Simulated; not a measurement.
# Fe2O4, r2SCAN: a self-consistent calculation at fixed positions

Program: an electronic-structure code (development build), plane waves with its own PAW datasets. The cell is a known structure type with other elements put in, at an estimated volume. It was generated, and needn't be a real material.

## Input

Lengths are in Å, energies in eV and positions fractional. Keys for the starting density, mixing and convergence are left out.

```yaml
crystal:
  lattice:
    - [4.54544461, 0.0, 0.0]
    - [0.0, 4.54544461, 0.0]
    - [0.0, 0.0, 2.98795564]
  atoms:
    - { symbol: Fe, position: [0.0, 0.0, 0.0], spin: 4.0 }
    - { symbol: Fe, position: [0.5, 0.5, 0.5], spin: 4.0 }
    - { symbol: O, position: [0.304, 0.304, 0.0] }
    - { symbol: O, position: [0.696, 0.696, 0.0] }
    - { symbol: O, position: [0.804, 0.196, 0.5] }
    - { symbol: O, position: [0.196, 0.804, 0.5] }
kpoints:
  mp_grid: { grid: [4, 4, 6], shift: [0.0, 0.0, 0.5] }
magnetization:
  spin_polarized: true
scf:
  occupations: { method: fermi_dirac }
hamiltonian:
  pseudopotentials: { kind: paw }
  xc: r2scan
basis:
  ecutwfc: 500
```

## Result

- Free energy: -11243.5549 eV per cell, -1873.9258 eV per atom (its zero depends on the PAW datasets)
- Energy extrapolated to zero smearing: -11243.5289 eV per cell
- Valence electrons: 56
- k-points at the start of the run: 18
- Spin: collinear
- Total spin moment of the cell: about 8.0 μB

Electrons near each atom are the smooth valence density's integral over a sphere (radii in Å: Fe 1.40, O 0.95). The spheres may overlap, only waves up to 11 Å⁻¹ are summed, and the values aren't ionic charges. The spin moments are the program's own, from other spheres that don't overlap.

| Atom | Electrons | Spin moment, μB |
|---|---|---|
| Fe 1 | 16.19 | 3.33 |
| Fe 2 | 16.19 | 3.33 |
| O 3 | 5.66 | 0.17 |
| O 4 | 5.66 | 0.17 |
| O 5 | 5.66 | 0.17 |
| O 6 | 5.66 | 0.17 |

Long-wave Fourier components of the smooth valence density, as its integral over the cell times exp(-iG·r), in electrons:

| h k l | d, Å | Re | Im |
|---|---|---|---|
| 1 1 0 | 3.214 | 25.0 | 0.00 |
| 1 -1 0 | 3.214 | 25.0 | 0.00 |
| 0 1 1 | 2.497 | 14.7 | 0.00 |
| 0 1 -1 | 2.497 | 14.7 | 0.00 |
| 1 0 1 | 2.497 | 14.7 | 0.00 |
| 1 0 -1 | 2.497 | 14.7 | 0.00 |
| 0 2 0 | 2.273 | 7.70 | 0.00 |
| 2 0 0 | 2.273 | 7.70 | 0.00 |
| 1 1 1 | 2.188 | -12.0 | 0.00 |
| 1 1 -1 | 2.188 | -12.0 | 0.00 |
| 1 -1 1 | 2.188 | 12.0 | 0.00 |
| 1 -1 -1 | 2.188 | 12.0 | 0.00 |
| 1 2 0 | 2.033 | 7.29 | 0.00 |
| 1 -2 0 | 2.033 | -7.29 | 0.00 |

This state isn't known to be the ground state.
